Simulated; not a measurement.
# H2O6Ni2, r2SCAN: a self-consistent calculation at fixed positions

Program: an electronic-structure code (development build), plane waves with its own PAW datasets. The cell is a known structure type with other elements put in, at an estimated volume. It was generated, and needn't be a real material.

## Input

Lengths are in Å, energies in eV and positions fractional. Keys for the starting density, mixing and convergence are left out.

```yaml
crystal:
  lattice:
    - [2.26553536, 3.92401845, 0.0]
    - [-2.26553536, 3.92401845, 0.0]
    - [0.0, -2.6160123, 3.76316426]
  atoms:
    - { symbol: H, position: [0.0, 0.0, 0.0] }
    - { symbol: H, position: [0.5, 0.5, 0.5] }
    - { symbol: O, position: [0.4907, 0.4354, 0.8743] }
    - { symbol: O, position: [0.9482, 0.4907, 0.8743] }
    - { symbol: O, position: [0.4354, 0.9482, 0.8743] }
    - { symbol: O, position: [0.4482, 0.9354, 0.3743] }
    - { symbol: O, position: [0.9354, 0.9907, 0.3743] }
    - { symbol: O, position: [0.9907, 0.4482, 0.3743] }
    - { symbol: Ni, position: [0.2222, 0.2222, 0.6666], spin: 2.0 }
    - { symbol: Ni, position: [0.7222, 0.7222, 0.1666], spin: 2.0 }
kpoints:
  mp_grid: { grid: [5, 5, 5], shift: [0.0, 0.0, 0.5] }
magnetization:
  spin_polarized: true
scf:
  occupations: { method: fermi_dirac }
hamiltonian:
  pseudopotentials: { kind: paw }
  xc: r2scan
basis:
  ecutwfc: 500
```

## Result

- Free energy: -15106.8641 eV per cell, -1510.6864 eV per atom (its zero depends on the PAW datasets)
- Energy extrapolated to zero smearing: -15106.7786 eV per cell
- Valence electrons: 74
- k-points at the start of the run: 19
- Spin: collinear
- Total spin moment of the cell: about 2.1 μB

Electrons near each atom are the smooth valence density's integral over a sphere (radii in Å: H 0.66, O 0.95, Ni 1.38). The spheres may overlap, only waves up to 11 Å⁻¹ are summed, and the values aren't ionic charges. The spin moments are the program's own, from other spheres that don't overlap.

| Atom | Electrons | Spin moment, μB |
|---|---|---|
| H 1 | 0.35 | -0.11 |
| H 2 | 0.35 | -0.11 |
| O 3 | 5.96 | 0.28 |
| O 4 | 5.96 | 0.28 |
| O 5 | 5.96 | 0.28 |
| O 6 | 5.96 | 0.28 |
| O 7 | 5.96 | 0.28 |
| O 8 | 5.96 | 0.28 |
| Ni 9 | 23.27 | 0.17 |
| Ni 10 | 23.27 | 0.17 |

Long-wave Fourier components of the smooth valence density, as its integral over the cell times exp(-iG·r), in electrons:

| h k l | d, Å | Re | Im |
|---|---|---|---|
| 1 1 0 | 3.222 | -31.9 | -14.9 |
| 0 1 -1 | 3.222 | -31.9 | 14.9 |
| 1 0 -1 | 3.222 | -31.9 | 14.9 |
| 0 1 1 | 2.291 | 14.0 | 8.96 |
| 1 0 1 | 2.291 | 14.0 | 8.96 |
| 1 1 -2 | 2.291 | 14.0 | -8.96 |
| 1 2 -1 | 2.265 | 16.0 | 0.00 |
| 1 -1 0 | 2.265 | 16.0 | 0.00 |
| 2 1 -1 | 2.265 | 16.0 | 0.00 |
| 1 2 0 | 1.941 | 2.87 | -2.84 |
| 1 -1 1 | 1.941 | 2.87 | -2.84 |
| 1 -1 -1 | 1.941 | -2.87 | -2.84 |
| 2 1 0 | 1.941 | -2.87 | 2.84 |
| 1 2 -2 | 1.941 | -2.87 | -2.84 |

This state isn't known to be the ground state.
